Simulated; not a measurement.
# Pd2Re4, PBEsol: a self-consistent calculation at fixed positions

Program: an electronic-structure code (development build), plane waves with its own PAW datasets. The cell is a known structure type with other elements put in, at an estimated volume. It was generated, and needn't be a real material.

## Input

Lengths are in Å, energies in eV and positions fractional. Keys for the starting density, mixing and convergence are left out.

```yaml
crystal:
  lattice:
    - [-2.81067771, 2.81067771, 2.39265908]
    - [2.81067771, -2.81067771, 2.39265908]
    - [2.81067771, 2.81067771, -2.39265908]
  atoms:
    - { symbol: Pd, position: [0.25, 0.25, 0.0] }
    - { symbol: Pd, position: [0.75, 0.75, 0.0] }
    - { symbol: Re, position: [0.6636, 0.1636, 0.8272] }
    - { symbol: Re, position: [0.1636, 0.3364, 0.5] }
    - { symbol: Re, position: [0.3364, 0.8364, 0.1728] }
    - { symbol: Re, position: [0.8364, 0.6636, 0.5] }
kpoints:
  mp_grid: { grid: [5, 5, 5], shift: [0.5, 0.5, 0.5] }
magnetization:
  spin_polarized: false
scf:
  occupations: { method: fermi_dirac }
  lower_state_search: "off"
hamiltonian:
  pseudopotentials: { kind: paw }
  xc: pbesol
basis:
  ecutwfc: 420
```

## Result

- Free energy: -56754.3583 eV per cell, -9459.0597 eV per atom (its zero depends on the PAW datasets)
- Energy extrapolated to zero smearing: -56754.2751 eV per cell
- Valence electrons: 96
- k-points at the start of the run: 18
- Spin: not polarised

Electrons near each atom are the smooth valence density's integral over a sphere (radii in Å: Pd 1.40, Re 1.40). The spheres may overlap, only waves up to 11 Å⁻¹ are summed, and the values aren't ionic charges.

| Atom | Electrons |
|---|---|
| Pd 1 | 19.09 |
| Pd 2 | 19.09 |
| Re 3 | 14.30 |
| Re 4 | 14.30 |
| Re 5 | 14.30 |
| Re 6 | 14.30 |

Long-wave Fourier components of the smooth valence density, as its integral over the cell times exp(-iG·r), in electrons:

| h k l | d, Å | Re | Im |
|---|---|---|---|
| 0 0 1 | 3.975 | 16.4 | 0.00 |
| 1 -1 0 | 3.975 | 16.4 | 0.00 |
| 1 -1 1 | 2.811 | 7.62 | 0.00 |
| 1 -1 -1 | 2.811 | 7.62 | 0.00 |
| 1 1 -1 | 2.393 | 6.02 | 0.00 |
| 0 1 1 | 2.225 | 16.6 | 0.00 |
| 0 1 -2 | 2.225 | -16.6 | 0.00 |
| 1 0 1 | 2.225 | -16.6 | 0.00 |
| 1 0 -2 | 2.225 | 16.6 | 0.00 |
| 1 -2 0 | 2.225 | -16.6 | 0.00 |
| 1 -2 1 | 2.225 | 16.6 | 0.00 |
| 2 -1 0 | 2.225 | 16.6 | 0.00 |
| 2 -1 -1 | 2.225 | -16.6 | 0.00 |
| 0 2 -1 | 2.050 | -20.3 | 0.00 |

This state isn't known to be the ground state.
